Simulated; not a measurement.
# V2Tb2In4, PBE +U: a self-consistent calculation at fixed positions

Program: an electronic-structure code (development build), plane waves with its own PAW datasets. The cell is a known structure type with other elements put in, at an estimated volume. It was generated, and needn't be a real material.

## Input

Lengths are in Å, energies in eV and positions fractional. Keys for the starting density, mixing and convergence are left out.

```yaml
crystal:
  lattice:
    - [4.42914989, 0.0, 0.0]
    - [2.21457444, -5.34757756, 0.0]
    - [0.0, 0.0, -7.4927674]
  atoms:
    - { symbol: V, position: [0.78756, 0.42488, 0.75], spin: 4.0 }
    - { symbol: V, position: [0.21244, 0.57512, 0.25], spin: 4.0 }
    - { symbol: Tb, position: [0.06858, 0.86284, 0.75], spin: 4.0 }
    - { symbol: Tb, position: [0.93142, 0.13716, 0.25], spin: 4.0 }
    - { symbol: In, position: [0.35706, 0.28588, 0.95022] }
    - { symbol: In, position: [0.64294, 0.71412, 0.45022] }
    - { symbol: In, position: [0.64294, 0.71412, 0.04978] }
    - { symbol: In, position: [0.35706, 0.28588, 0.54978] }
kpoints:
  mp_grid: { grid: [5, 4, 3], shift: [0.0, 0.0, 0.5] }
magnetization:
  spin_polarized: true
scf:
  occupations: { method: fermi_dirac }
  lower_state_search: "off"
hamiltonian:
  pseudopotentials: { kind: paw }
  xc: pbe
  hubbard:
    projectors: all-electron-ortho-atomic
    sites:
      - { species: Tb, l: f, u_eff: 5.76 }
      - { species: V, l: d, u_eff: 5.95 }
basis:
  ecutwfc: 420
```

## Result

- Free energy: -48095.9280 eV per cell, -6011.9910 eV per atom (its zero depends on the PAW datasets)
- Valence electrons: 116
- Spin: collinear
- Total spin moment of the cell: about 20.7 μB

Electrons near each atom are the smooth valence density's integral over a sphere (radii in Å: V 1.40, Tb 1.40, In 1.40). The spheres may overlap, only waves up to 11 Å⁻¹ are summed, and the values aren't ionic charges. The spin moments are the program's own, from other spheres that don't overlap.

| Atom | Electrons | Spin moment, μB |
|---|---|---|
| V 1 | 12.19 | 3.04 |
| V 2 | 12.19 | 3.04 |
| Tb 3 | 16.69 | 6.24 |
| Tb 4 | 16.69 | 6.24 |
| In 5 | 11.65 | 0.01 |
| In 6 | 11.65 | 0.01 |
| In 7 | 11.65 | 0.01 |
| In 8 | 11.65 | 0.01 |

Long-wave Fourier components of the smooth valence density, as its integral over the cell times exp(-iG·r), in electrons:

| h k l | d, Å | Re | Im |
|---|---|---|---|
| 0 1 0 | 5.348 | -8.94 | 0.00 |
| 0 1 1 | 4.353 | -0.79 | 0.00 |
| 0 1 -1 | 4.353 | 0.79 | 0.00 |
| 1 0 0 | 4.092 | 6.49 | 0.00 |
| 1 1 0 | 4.092 | 6.49 | 0.00 |
| 0 0 2 | 3.746 | -16.7 | 0.00 |
| 1 0 1 | 3.591 | 0.88 | 0.00 |
| 1 0 -1 | 3.591 | -0.88 | 0.00 |
| 1 1 1 | 3.591 | -0.87 | 0.00 |
| 1 1 -1 | 3.591 | 0.87 | 0.00 |
| 0 1 2 | 3.068 | -5.42 | 0.00 |
| 0 1 -2 | 3.068 | -5.42 | 0.00 |
| 1 2 0 | 2.777 | 20.9 | 0.00 |
| 1 -1 0 | 2.777 | 21.0 | 0.00 |

A later search on this cell and these settings reached a lower state, so the state above isn't the ground state. An open f shell has many self-consistent states, and a run often ends in a higher one.
